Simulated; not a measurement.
# TaC6N6K2, r2SCAN: a self-consistent calculation at fixed positions

Program: an electronic-structure code (development build), plane waves with its own PAW datasets. The cell is a known structure type with other elements put in, at an estimated volume. It was generated, and needn't be a real material.

## Input

Lengths are in Å, energies in eV and positions fractional. Keys for the starting density, mixing and convergence are left out.

```yaml
crystal:
  lattice:
    - [3.700844, 6.410047, 0.0]
    - [-3.700844, 6.410047, 0.0]
    - [0.0, 0.0, 6.669309]
  atoms:
    - { symbol: Ta, position: [0.0, 0.0, 0.0] }
    - { symbol: C, position: [0.2222, 0.0, 0.1748] }
    - { symbol: C, position: [0.7778, 0.2222, 0.1748] }
    - { symbol: C, position: [0.0, 0.7778, 0.1748] }
    - { symbol: C, position: [0.7778, 0.0, 0.8252] }
    - { symbol: C, position: [0.0, 0.2222, 0.8252] }
    - { symbol: C, position: [0.2222, 0.7778, 0.8252] }
    - { symbol: "N", position: [0.346, 0.0, 0.2753] }
    - { symbol: "N", position: [0.654, 0.346, 0.2753] }
    - { symbol: "N", position: [0.0, 0.654, 0.2753] }
    - { symbol: "N", position: [0.654, 0.0, 0.7247] }
    - { symbol: "N", position: [0.0, 0.346, 0.7247] }
    - { symbol: "N", position: [0.346, 0.654, 0.7247] }
    - { symbol: K, position: [0.33333, 0.33334, 0.5] }
    - { symbol: K, position: [0.66667, 0.66666, 0.5] }
kpoints:
  mp_grid: { grid: [3, 3, 3], shift: [0.0, 0.0, 0.0] }
magnetization:
  spin_polarized: false
scf:
  occupations: { method: fermi_dirac }
  lower_state_search: "off"
hamiltonian:
  pseudopotentials: { kind: paw }
  xc: r2scan
basis:
  ecutwfc: 500
```

## Result

- Free energy: -16845.1586 eV per cell, -1123.0106 eV per atom (its zero depends on the PAW datasets)
- Energy extrapolated to zero smearing: -16845.0263 eV per cell
- Valence electrons: 85
- k-points at the start of the run: 7
- Spin: not polarised

Electrons near each atom are the smooth valence density's integral over a sphere (radii in Å: Ta 1.40, C 1.06, N 1.02, K 1.40). The spheres may overlap, only waves up to 11 Å⁻¹ are summed, and the values aren't ionic charges.

| Atom | Electrons |
|---|---|
| Ta 1 | 12.13 |
| C 2 | 4.87 |
| C 3 | 4.87 |
| C 4 | 4.87 |
| C 5 | 4.87 |
| C 6 | 4.87 |
| C 7 | 4.87 |
| N 8 | 5.34 |
| N 9 | 5.34 |
| N 10 | 5.34 |
| N 11 | 5.34 |
| N 12 | 5.34 |
| N 13 | 5.34 |
| K 14 | 7.82 |
| K 15 | 7.82 |

Long-wave Fourier components of the smooth valence density, as its integral over the cell times exp(-iG·r), in electrons:

| h k l | d, Å | Re | Im |
|---|---|---|---|
| 0 0 1 | 6.669 | 0.82 | 0.00 |
| 1 0 0 | 6.410 | 11.4 | 0.00 |
| 0 1 0 | 6.410 | 11.4 | 0.00 |
| 1 1 0 | 6.410 | 11.4 | 0.00 |
| 0 1 1 | 4.622 | 20.1 | 0.00 |
| 0 1 -1 | 4.622 | 20.1 | 0.00 |
| 1 0 1 | 4.622 | 20.1 | 0.00 |
| 1 0 -1 | 4.622 | 20.1 | 0.00 |
| 1 1 1 | 4.622 | 20.1 | 0.00 |
| 1 1 -1 | 4.622 | 20.1 | 0.00 |
| 1 -1 0 | 3.701 | 5.06 | 0.00 |
| 2 1 0 | 3.701 | 5.06 | 0.00 |
| 1 2 0 | 3.701 | 5.06 | 0.00 |
| 0 0 2 | 3.335 | -11.1 | 0.00 |

This state isn't known to be the ground state.
